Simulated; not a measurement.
# CrCl2, r2SCAN0: a self-consistent calculation at fixed positions

Program: an electronic-structure code (development build), plane waves with its own PAW datasets. The cell is a known structure type with other elements put in, at an estimated volume. It was generated, and needn't be a real material.

## Input

Lengths are in Å, energies in eV and positions fractional. Keys for the starting density, mixing and convergence are left out.

```yaml
crystal:
  lattice:
    - [3.67927472, 0.0, 0.0]
    - [-1.83963736, 3.18634569, 0.0]
    - [-1.83963736, 1.0621149, 5.77303869]
  atoms:
    - { symbol: Cr, position: [0.0, 0.0, 0.0], spin: 3.0 }
    - { symbol: Cl, position: [0.25, 0.75, 0.75] }
    - { symbol: Cl, position: [0.75, 0.25, 0.25] }
kpoints:
  mp_grid: { grid: [6, 6, 3], shift: [0, 0, 0] }
magnetization:
  spin_polarized: true
scf:
  occupations: { method: fermi_dirac }
hamiltonian:
  pseudopotentials: { kind: paw }
  xc: r2scan0
basis:
  ecutwfc: 500
```

## Result

- Free energy: -5552.5036 eV per cell, -1850.8345 eV per atom (its zero depends on the PAW datasets)
- Energy extrapolated to zero smearing: -5552.5036 eV per cell
- Valence electrons: 28
- k-points at the start of the run: 34
- Spin: collinear
- Total spin moment of the cell: about 4.0 μB

Electrons near each atom are the smooth valence density's integral over a sphere (radii in Å: Cr 1.40, Cl 1.28). The spheres may overlap, only waves up to 11 Å⁻¹ are summed, and the values aren't ionic charges. The spin moments are the program's own, from other spheres that don't overlap.

| Atom | Electrons | Spin moment, μB |
|---|---|---|
| Cr 1 | 12.79 | 3.61 |
| Cl 2 | 6.27 | 0.02 |
| Cl 3 | 6.27 | 0.02 |

Long-wave Fourier components of the smooth valence density, as the integral over the cell of the density times exp(-iG·r), in electrons:

| h k l | d, Å | Re | Im |
|---|---|---|---|
| 0 0 1 | 5.773 | 12.1 | 0.00 |
| 1 0 0 | 3.134 | 9.55 | 0.00 |
| 0 1 0 | 3.134 | 9.55 | 0.00 |
| 1 -1 -1 | 3.134 | 9.51 | 0.00 |
| 1 0 -1 | 2.990 | 2.31 | 0.00 |
| 0 1 1 | 2.990 | 2.31 | 0.00 |
| 1 -1 0 | 2.990 | 2.31 | 0.00 |
| 0 0 2 | 2.886 | 2.53 | 0.00 |
| 1 0 1 | 2.566 | 13.9 | 0.00 |
| 1 -1 -2 | 2.566 | 13.7 | 0.00 |
| 0 1 -1 | 2.566 | 13.9 | 0.00 |
| 0 1 2 | 2.345 | 7.70 | 0.00 |
| 1 0 -2 | 2.345 | 7.70 | 0.00 |
| 1 -1 1 | 2.345 | 7.77 | 0.00 |

This state isn't known to be the ground state.
